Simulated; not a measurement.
# Cd2In4S7Se, a composed functional: a self-consistent calculation at fixed positions

Program: an electronic-structure code (development build), plane waves with its own PAW datasets. The cell is a crystal's, with a point defect. It was generated, and needn't be a real material.

## Input

Lengths are in Å, energies in eV and positions fractional. Keys for the starting density, mixing and convergence are left out.

```yaml
crystal:
  lattice:
    - [0.045494, 5.450951, 5.46608]
    - [5.506207, 0.011877, 5.499697]
    - [5.517288, 5.495649, 0.000796]
  atoms:
    - { symbol: Cd, position: [5.5e-05, 0.002135, 0.006384] }
    - { symbol: Cd, position: [0.27244, 0.230856, 0.249077] }
    - { symbol: In, position: [0.613199, 0.627963, 0.620759] }
    - { symbol: In, position: [0.133411, 0.623304, 0.623767] }
    - { symbol: In, position: [0.626171, 0.63291, 0.116181] }
    - { symbol: In, position: [0.624345, 0.134002, 0.621549] }
    - { symbol: S, position: [0.401332, 0.39145, 0.351879] }
    - { symbol: Se, position: [0.414263, 0.850705, 0.862375] }
    - { symbol: S, position: [0.378562, 0.39463, 0.848385] }
    - { symbol: S, position: [0.882399, 0.405759, 0.855629] }
    - { symbol: S, position: [0.837751, 0.366293, 0.39805] }
    - { symbol: S, position: [0.862219, 0.863558, 0.865302] }
    - { symbol: S, position: [0.385908, 0.833008, 0.378464] }
    - { symbol: S, position: [0.8732, 0.866109, 0.399446] }
kpoints:
  mp_grid: { grid: [3, 3, 3], shift: [0.5, 0.0, 0.0] }
magnetization:
  spin_polarized: false
scf:
  occupations: { method: gaussian, width: 0.1098 }
  lower_state_search: "off"
hamiltonian:
  pseudopotentials: { kind: paw }
  xc: { exchange: slater, correlation: pbe }
basis:
  ecutwfc: 420
```

## Result

- Free energy: -49055.2626 eV per cell, -3503.9473 eV per atom (its zero depends on the PAW datasets)
- Energy extrapolated to zero smearing: -49055.2626 eV per cell
- Valence electrons: 150
- k-points at the start of the run: 14
- Spin: not polarised

Electrons near each atom are the smooth valence density's integral over a sphere (radii in Å: Cd 1.40, In 1.40, S 1.32, Se 1.40). The spheres may overlap, only waves up to 11 Å⁻¹ are summed, and the values aren't ionic charges.

| Atom | Electrons |
|---|---|
| Cd 1 | 18.74 |
| Cd 2 | 18.70 |
| In 3 | 11.47 |
| In 4 | 11.46 |
| In 5 | 11.53 |
| In 6 | 11.46 |
| S 7 | 5.24 |
| Se 8 | 15.11 |
| S 9 | 5.27 |
| S 10 | 5.22 |
| S 11 | 5.24 |
| S 12 | 5.24 |
| S 13 | 5.31 |
| S 14 | 5.23 |

Long-wave Fourier components of the smooth valence density, as its integral over the cell times exp(-iG·r), in electrons:

| h k l | d, Å | Re | Im |
|---|---|---|---|
| 1 1 1 | 6.349 | 4.86 | -7.76 |
| 0 0 1 | 6.348 | 6.32 | 6.48 |
| 0 1 0 | 6.331 | 6.67 | 8.47 |
| 1 0 0 | 6.280 | -12.0 | -5.02 |
| 0 1 1 | 5.489 | -2.37 | 6.00 |
| 1 1 0 | 5.482 | 1.73 | -8.98 |
| 1 0 1 | 5.467 | -0.94 | -7.45 |
| 1 1 2 | 3.894 | 39.9 | -2.93 |
| 1 2 1 | 3.891 | 40.2 | 1.44 |
| 0 1 -1 | 3.883 | 39.9 | 4.64 |
| 1 0 -1 | 3.867 | 22.6 | 0.65 |
| 2 1 1 | 3.860 | 22.8 | -2.81 |
| 1 -1 0 | 3.853 | 22.6 | 2.33 |
| 1 2 2 | 3.322 | 30.8 | -18.5 |

This state isn't known to be the ground state.
